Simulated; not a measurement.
# Si8Pt8Th4, a composed functional: a self-consistent calculation at fixed positions

Program: an electronic-structure code (development build), plane waves with its own PAW datasets. The cell is strained, with displaced atoms. It was generated, and needn't be a real material.

## Input

Lengths are in Å, energies in eV and positions fractional. Keys for the starting density, mixing and convergence are left out.

```yaml
crystal:
  lattice:
    - [2.157624, 2.159528, 4.959121]
    - [6.473745, -2.159136, -4.959672]
    - [2.158453, 6.477518, -4.959019]
  atoms:
    - { symbol: Si, position: [0.258976, 0.186338, 0.306855] }
    - { symbol: Si, position: [0.701713, 0.659198, 0.306231] }
    - { symbol: Si, position: [0.965458, 0.422588, 0.807826] }
    - { symbol: Si, position: [0.473606, 0.910021, 0.805951] }
    - { symbol: Si, position: [0.54526, 0.096213, 0.186319] }
    - { symbol: Si, position: [0.023804, 0.59758, 0.185985] }
    - { symbol: Si, position: [0.277373, 0.342531, 0.685999] }
    - { symbol: Si, position: [0.786764, 0.831667, 0.682955] }
    - { symbol: Pt, position: [0.175228, 0.066968, 0.626442] }
    - { symbol: Pt, position: [0.722741, 0.56376, 0.638208] }
    - { symbol: Pt, position: [0.936499, 0.314763, 0.110661] }
    - { symbol: Pt, position: [0.442598, 0.818925, 0.118405] }
    - { symbol: Pt, position: [0.538792, 0.168805, 0.877145] }
    - { symbol: Pt, position: [0.068858, 0.67826, 0.8915] }
    - { symbol: Pt, position: [0.306184, 0.4332, 0.376758] }
    - { symbol: Pt, position: [0.800938, 0.935958, 0.37749] }
    - { symbol: Th, position: [0.99361, 0.003878, 0.993676] }
    - { symbol: Th, position: [0.502945, 0.502449, 0.990577] }
    - { symbol: Th, position: [0.761969, 0.23859, 0.502202] }
    - { symbol: Th, position: [0.266633, 0.757873, 0.495452] }
kpoints:
  mp_grid: { grid: [3, 3, 3], shift: [0.0, 0.0, 0.0] }
magnetization:
  spin_polarized: false
scf:
  occupations: { method: tetrahedron }
  lower_state_search: "off"
hamiltonian:
  pseudopotentials: { kind: paw }
  xc:
    exchange: { pbe: { weight: 1.0, kappa: 1.079, mu: 0.1822 } }
    correlation: pbe
basis:
  ecutwfc: 420
```

## Result

- Free energy: -157481.1836 eV per cell, -7874.0592 eV per atom (its zero depends on the PAW datasets)
- Valence electrons: 224
- k-points at the start of the run: 14
- Spin: not polarised

Electrons near each atom are the smooth valence density's integral over a sphere (radii in Å: Si 1.40, Pt 1.40, Th 1.40). The spheres may overlap, only waves up to 11 Å⁻¹ are summed, and the values aren't ionic charges.

| Atom | Electrons |
|---|---|
| Si 1 | 3.67 |
| Si 2 | 3.64 |
| Si 3 | 4.02 |
| Si 4 | 3.72 |
| Si 5 | 3.81 |
| Si 6 | 3.67 |
| Si 7 | 3.65 |
| Si 8 | 3.83 |
| Pt 9 | 17.20 |
| Pt 10 | 17.32 |
| Pt 11 | 17.19 |
| Pt 12 | 17.21 |
| Pt 13 | 17.21 |
| Pt 14 | 17.27 |
| Pt 15 | 17.27 |
| Pt 16 | 17.19 |
| Th 17 | 8.47 |
| Th 18 | 8.49 |
| Th 19 | 8.49 |
| Th 20 | 8.46 |

Long-wave Fourier components of the smooth valence density, as its integral over the cell times exp(-iG·r), in electrons:

| h k l | d, Å | Re | Im |
|---|---|---|---|
| 0 0 1 | 7.919 | 3.55 | 2.33 |
| 0 1 0 | 7.579 | 1.64 | -0.28 |
| 0 1 1 | 6.668 | -0.90 | 0.95 |
| 1 0 0 | 5.534 | 1.66 | 0.31 |
| 1 -1 0 | 5.250 | -3.11 | 2.17 |
| 1 -1 -1 | 4.959 | -88.1 | -2.47 |
| 0 1 -1 | 4.755 | -1.97 | 1.46 |
| 1 0 -1 | 4.569 | -1.51 | -4.32 |
| 1 0 1 | 4.504 | -2.05 | 1.52 |
| 0 1 2 | 4.101 | 1.00 | 0.20 |
| 1 -1 1 | 3.959 | 12.1 | -0.99 |
| 0 0 2 | 3.959 | 17.5 | 0.96 |
| 0 2 1 | 3.958 | 19.6 | 1.14 |
| 1 1 0 | 3.957 | 3.15 | -0.41 |

This state isn't known to be the ground state.
